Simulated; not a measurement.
# Li2O9PrF2Be4B2, PBE: a self-consistent calculation at fixed positions

Program: an electronic-structure code (development build), plane waves with its own PAW datasets. The cell is a stack of two films. It was generated, and needn't be a real material.

## Input

Lengths are in Å, energies in eV and positions fractional. Keys for the starting density, mixing and convergence are left out.

```yaml
crystal:
  lattice:
    - [4.828995, 0.01902, 0.002785]
    - [2.020243, -4.026994, 0.048394]
    - [0.006777, -0.141678, 12.042436]
  atoms:
    - { symbol: Li, position: [0.276504, 0.381009, 0.248589] }
    - { symbol: Li, position: [0.649034, 0.694304, 0.244543] }
    - { symbol: O, position: [0.960796, 0.548244, 0.080072] }
    - { symbol: O, position: [0.679667, 0.180067, 0.245148] }
    - { symbol: O, position: [0.25134, 0.902738, 0.246247] }
    - { symbol: Pr, position: [0.959407, 0.030333, 0.081141] }
    - { symbol: O, position: [0.717003, 0.033587, 0.877786] }
    - { symbol: O, position: [0.664081, 0.749099, 0.567003] }
    - { symbol: F, position: [0.682759, 0.396441, 0.717762] }
    - { symbol: F, position: [0.022249, 0.738682, 0.405159] }
    - { symbol: Be, position: [0.694212, 0.384447, 0.835231] }
    - { symbol: Be, position: [0.357524, 0.070904, 0.922354] }
    - { symbol: Be, position: [0.6952, 0.4056, 0.607347] }
    - { symbol: Be, position: [0.026146, 0.719742, 0.527352] }
    - { symbol: B, position: [0.016846, 0.735117, 0.880122] }
    - { symbol: B, position: [0.347488, 0.072637, 0.563212] }
    - { symbol: O, position: [0.345858, 0.387191, 0.569134] }
    - { symbol: O, position: [0.049374, 0.070367, 0.564202] }
    - { symbol: O, position: [0.013334, 0.423688, 0.880691] }
    - { symbol: O, position: [0.346897, 0.726185, 0.878131] }
kpoints:
  mp_grid: { grid: [4, 5, 2], shift: [0.5, 0.5, 0.0] }
magnetization:
  spin_polarized: false
scf:
  occupations: { method: fermi_dirac }
  lower_state_search: "off"
hamiltonian:
  pseudopotentials: { kind: paw }
  xc: pbe
basis:
  ecutwfc: 420
```

## Result

- Free energy: -14765.3714 eV per cell, -738.2686 eV per atom (its zero depends on the PAW datasets)
- Energy extrapolated to zero smearing: -14765.2154 eV per cell
- Valence electrons: 101
- k-points at the start of the run: 20
- Spin: not polarised

Electrons near each atom are the smooth valence density's integral over a sphere (radii in Å: Li 1.40, O 0.95, Pr 1.40, F 0.96, Be 1.31, B 1.15). The spheres may overlap, only waves up to 11 Å⁻¹ are summed, and the values aren't ionic charges.

| Atom | Electrons |
|---|---|
| Li 1 | 3.34 |
| Li 2 | 3.41 |
| O 3 | 5.60 |
| O 4 | 5.48 |
| O 5 | 5.48 |
| Pr 6 | 10.59 |
| O 7 | 5.88 |
| O 8 | 5.84 |
| F 9 | 6.96 |
| F 10 | 6.76 |
| Be 11 | 5.05 |
| Be 12 | 2.79 |
| Be 13 | 5.73 |
| Be 14 | 4.57 |
| B 15 | 4.17 |
| B 16 | 4.21 |
| O 17 | 5.89 |
| O 18 | 5.86 |
| O 19 | 5.89 |
| O 20 | 5.77 |

Long-wave Fourier components of the smooth valence density, as its integral over the cell times exp(-iG·r), in electrons:

| h k l | d, Å | Re | Im |
|---|---|---|---|
| 0 0 1 | 12.040 | 4.30 | 2.65 |
| 0 0 2 | 6.020 | 3.96 | -5.38 |
| 1 0 0 | 4.325 | 13.8 | 5.47 |
| 1 0 -1 | 4.082 | 13.9 | 12.0 |
| 1 0 1 | 4.058 | 3.46 | -3.10 |
| 0 1 0 | 4.034 | 2.55 | 3.03 |
| 0 0 3 | 4.013 | -13.2 | 21.8 |
| 1 1 0 | 3.956 | 10.1 | 3.96 |
| 0 1 1 | 3.852 | 7.12 | -12.0 |
| 0 1 -1 | 3.798 | -2.72 | 8.03 |
| 1 1 1 | 3.774 | 7.95 | -1.83 |
| 1 1 -1 | 3.742 | -3.98 | -0.87 |
| 1 0 -2 | 3.528 | 10.4 | -5.25 |
| 1 0 2 | 3.497 | 18.0 | -4.85 |

This state isn't known to be the ground state.
